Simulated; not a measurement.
# Au2F11CaO, r2SCAN: a self-consistent calculation at fixed positions

Program: an electronic-structure code (development build), plane waves with its own PAW datasets. The cell is a crystal's, with a point defect. It was generated, and needn't be a real material.

## Input

Lengths are in Å, energies in eV and positions fractional. Keys for the starting density, mixing and convergence are left out.

```yaml
crystal:
  lattice:
    - [5.129375, 2.8e-05, -0.002582]
    - [2.8e-05, 5.137559, -0.001828]
    - [-0.004336, -0.00307, 8.619824]
  atoms:
    - { symbol: Au, position: [0.008561, 0.501916, 0.279743] }
    - { symbol: Au, position: [0.500862, 0.998922, 0.726284] }
    - { symbol: F, position: [0.262814, 0.761136, 0.274738] }
    - { symbol: F, position: [0.758021, 0.74632, 0.721425] }
    - { symbol: F, position: [0.736076, 0.241468, 0.275313] }
    - { symbol: F, position: [0.230651, 0.261538, 0.720447] }
    - { symbol: F, position: [0.994995, 0.501112, 0.063854] }
    - { symbol: F, position: [0.505446, 0.997525, 0.94317] }
    - { symbol: F, position: [0.003238, 0.502681, 0.497507] }
    - { symbol: F, position: [0.496287, 0.001222, 0.500624] }
    - { symbol: Ca, position: [0.000612, 0.995922, 6.9e-05] }
    - { symbol: F, position: [0.259078, 0.241394, 0.275676] }
    - { symbol: F, position: [0.241126, 0.741397, 0.719955] }
    - { symbol: O, position: [0.738957, 0.761998, 0.27943] }
    - { symbol: F, position: [0.763446, 0.264009, 0.726057] }
kpoints:
  mp_grid: { grid: [4, 4, 2], shift: [0.5, 0.0, 0.5] }
magnetization:
  spin_polarized: false
scf:
  occupations: { method: fermi_dirac }
  lower_state_search: "off"
hamiltonian:
  pseudopotentials: { kind: paw }
  xc: r2scan
total_charge: -1
basis:
  ecutwfc: 500
```

## Result

- Free energy: -37605.4712 eV per cell, -2507.0314 eV per atom (its zero depends on the PAW datasets)
- Energy extrapolated to zero smearing: -37605.3898 eV per cell
- Valence electrons: 132
- k-points at the start of the run: 16
- Spin: not polarised

Electrons near each atom are the smooth valence density's integral over a sphere (radii in Å: Au 1.40, F 0.96, Ca 1.40, O 0.95). The spheres may overlap, only waves up to 11 Å⁻¹ are summed, and the values aren't ionic charges.

| Atom | Electrons |
|---|---|
| Au 1 | 19.14 |
| Au 2 | 18.99 |
| F 3 | 6.73 |
| F 4 | 6.75 |
| F 5 | 6.69 |
| F 6 | 6.70 |
| F 7 | 6.80 |
| F 8 | 6.80 |
| F 9 | 6.71 |
| F 10 | 6.64 |
| Ca 11 | 8.14 |
| F 12 | 6.79 |
| F 13 | 6.73 |
| O 14 | 5.51 |
| F 15 | 6.71 |

Long-wave Fourier components of the smooth valence density, as its integral over the cell times exp(-iG·r), in electrons:

| h k l | d, Å | Re | Im |
|---|---|---|---|
| 0 0 1 | 8.620 | -7.38 | 0.53 |
| 0 1 0 | 5.138 | 7.51 | -0.28 |
| 1 0 0 | 5.129 | 7.61 | -1.52 |
| 0 1 -1 | 4.415 | 8.52 | -30.3 |
| 0 1 1 | 4.412 | 6.72 | 30.5 |
| 1 0 -1 | 4.410 | 8.12 | 30.7 |
| 1 0 1 | 4.406 | 4.41 | -28.6 |
| 0 0 2 | 4.310 | -44.9 | -0.14 |
| 1 1 0 | 3.630 | -42.7 | 0.58 |
| 1 -1 0 | 3.630 | -44.4 | 0.99 |
| 1 1 -1 | 3.347 | 9.74 | 0.65 |
| 1 -1 -1 | 3.346 | 11.3 | -1.19 |
| 1 -1 1 | 3.345 | 10.1 | 0.83 |
| 1 1 1 | 3.344 | 12.2 | -0.85 |

This state isn't known to be the ground state.
